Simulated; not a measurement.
# Au4I4, a composed functional: a self-consistent calculation at fixed positions

Program: an electronic-structure code (development build), plane waves with its own PAW datasets. The cell matches entry 9008986 of the Crystallography Open Database, at 0.996 times its volume per atom.

## Input

Lengths are in Å, energies in eV and positions fractional. Keys for the starting density, mixing and convergence are left out.

```yaml
crystal:
  lattice:
    - [4.344768, 0.0, 0.0]
    - [0.0, 4.344768, 0.0]
    - [0.0, 0.0, 13.713486]
  atoms:
    - { symbol: Au, position: [0.0, 0.0, 0.0] }
    - { symbol: Au, position: [0.5, 0.0, 0.5] }
    - { symbol: Au, position: [0.5, 0.5, 0.0] }
    - { symbol: Au, position: [0.0, 0.5, 0.5] }
    - { symbol: I, position: [0.25, 0.25, 0.153] }
    - { symbol: I, position: [0.25, 0.25, 0.653] }
    - { symbol: I, position: [0.75, 0.75, 0.347] }
    - { symbol: I, position: [0.75, 0.75, 0.847] }
kpoints:
  mp_grid: { grid: [3, 3, 1], shift: [0, 0, 0] }
magnetization:
  spin_polarized: false
scf:
  occupations: { method: fermi_dirac, width: 0.0179 }
hamiltonian:
  pseudopotentials: { kind: paw }
  xc: { exchange: pbe, correlation: pbe, exx: { coeff: 0.225 } }
basis:
  ecutwfc: 420
```

## Result

The hybrid ran on the mesh above. Its free energy and density were then corrected to a 4×4×2 mesh, by adding the change that a PBE run showed between the two meshes.

- Free energy: -82663.5187 eV per cell, -10332.9398 eV per atom (its zero depends on the PAW datasets)
- Valence electrons: 144
- k-points at the start of the run: 3
- Spin: not polarised

Electrons near each atom are the smooth valence density's integral over a sphere (radii in Å: Au 1.40, I 1.40). The spheres may overlap, only waves up to 11 Å⁻¹ are summed, and the values aren't ionic charges.

| Atom | Electrons |
|---|---|
| Au 1 | 17.85 |
| Au 2 | 17.85 |
| Au 3 | 17.85 |
| Au 4 | 17.85 |
| I 5 | 15.15 |
| I 6 | 15.15 |
| I 7 | 15.15 |
| I 8 | 15.15 |

Long-wave Fourier components of the smooth valence density, as its integral over the cell times exp(-iG·r), in electrons:

| h k l | d, Å | Re | Im |
|---|---|---|---|
| 0 0 2 | 6.857 | 47.8 | 0.00 |
| 0 1 2 | 3.670 | -44.0 | 0.00 |
| 0 1 -2 | 3.670 | 44.0 | 0.00 |
| 1 0 2 | 3.670 | -44.0 | 0.00 |
| 1 0 -2 | 3.670 | 44.0 | 0.00 |
| 0 0 4 | 3.428 | 17.7 | 0.00 |
| 1 1 0 | 3.072 | -40.9 | 0.00 |
| 1 -1 0 | 3.072 | 40.9 | 0.00 |
| 1 1 1 | 2.998 | 46.8 | 0.00 |
| 1 1 -1 | 2.998 | 46.8 | 0.00 |
| 1 -1 1 | 2.998 | 46.8 | 0.00 |
| 1 -1 -1 | 2.998 | 46.8 | 0.00 |
| 1 1 2 | 2.804 | 13.1 | 0.00 |
| 1 1 -2 | 2.804 | 13.1 | 0.00 |

This state isn't known to be the ground state.
